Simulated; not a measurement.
# Th2Si2O8, a composed functional: a self-consistent calculation at fixed positions

Program: an electronic-structure code (development build), plane waves with its own PAW datasets. The cell is a known structure type with other elements put in, at an estimated volume. It was generated, and needn't be a real material.

## Input

Lengths are in Å, energies in eV and positions fractional. Keys for the starting density, mixing and convergence are left out.

```yaml
crystal:
  lattice:
    - [-3.687712, 3.687712, 3.234924]
    - [3.687712, -3.687712, 3.234924]
    - [3.687712, 3.687712, -3.234924]
  atoms:
    - { symbol: Th, position: [0.0, 0.0, 0.0] }
    - { symbol: Th, position: [0.75, 0.25, 0.5] }
    - { symbol: Si, position: [0.5, 0.5, 0.0] }
    - { symbol: Si, position: [0.25, 0.75, 0.5] }
    - { symbol: O, position: [0.54, 0.35, 0.19] }
    - { symbol: O, position: [0.1, 0.41, 0.31] }
    - { symbol: O, position: [0.16, 0.35, 0.81] }
    - { symbol: O, position: [0.1, 0.79, 0.69] }
    - { symbol: O, position: [0.21, 0.9, 0.31] }
    - { symbol: O, position: [0.65, 0.46, 0.81] }
    - { symbol: O, position: [0.59, 0.9, 0.69] }
    - { symbol: O, position: [0.65, 0.84, 0.19] }
kpoints:
  mp_grid: { grid: [4, 4, 4], shift: [0.5, 0.5, 0.5] }
magnetization:
  spin_polarized: false
scf:
  occupations: { method: fermi_dirac, width: 0.052 }
  lower_state_search: "off"
hamiltonian:
  pseudopotentials: { kind: paw }
  xc: { exchange: r2scan, correlation: pbe }
basis:
  ecutwfc: 500
```

## Result

- Free energy: -32332.9857 eV per cell, -2694.4155 eV per atom (its zero depends on the PAW datasets)
- Energy extrapolated to zero smearing: -32332.9857 eV per cell
- Valence electrons: 80
- k-points at the start of the run: 11
- Spin: not polarised

Electrons near each atom are the smooth valence density's integral over a sphere (radii in Å: Th 1.40, Si 1.40, O 0.95). The spheres may overlap, only waves up to 11 Å⁻¹ are summed, and the values aren't ionic charges.

| Atom | Electrons |
|---|---|
| Th 1 | 8.37 |
| Th 2 | 8.37 |
| Si 3 | 5.99 |
| Si 4 | 5.99 |
| O 5 | 5.82 |
| O 6 | 5.82 |
| O 7 | 5.82 |
| O 8 | 5.82 |
| O 9 | 5.82 |
| O 10 | 5.82 |
| O 11 | 5.82 |
| O 12 | 5.82 |

Long-wave Fourier components of the smooth valence density, as its integral over the cell times exp(-iG·r), in electrons:

| h k l | d, Å | Re | Im |
|---|---|---|---|
| 1 0 -1 | 4.864 | 1.84 | -1.84 |
| 0 1 0 | 4.864 | 1.84 | -1.84 |
| 0 1 -1 | 4.864 | 1.84 | 1.84 |
| 1 0 0 | 4.864 | 1.84 | 1.84 |
| 1 -1 -1 | 3.688 | 18.8 | 0.00 |
| 1 -1 1 | 3.688 | 18.8 | 0.00 |
| 0 1 1 | 2.938 | -3.20 | -3.20 |
| 0 1 -2 | 2.938 | -3.20 | 3.20 |
| 1 0 -2 | 2.938 | -3.20 | -3.20 |
| 1 -2 0 | 2.938 | -3.20 | 3.20 |
| 1 -2 1 | 2.938 | -3.20 | -3.20 |
| 2 -1 0 | 2.938 | -3.20 | 3.20 |
| 2 -1 -1 | 2.938 | -3.20 | -3.20 |
| 1 0 1 | 2.938 | -3.20 | 3.20 |

This state isn't known to be the ground state.
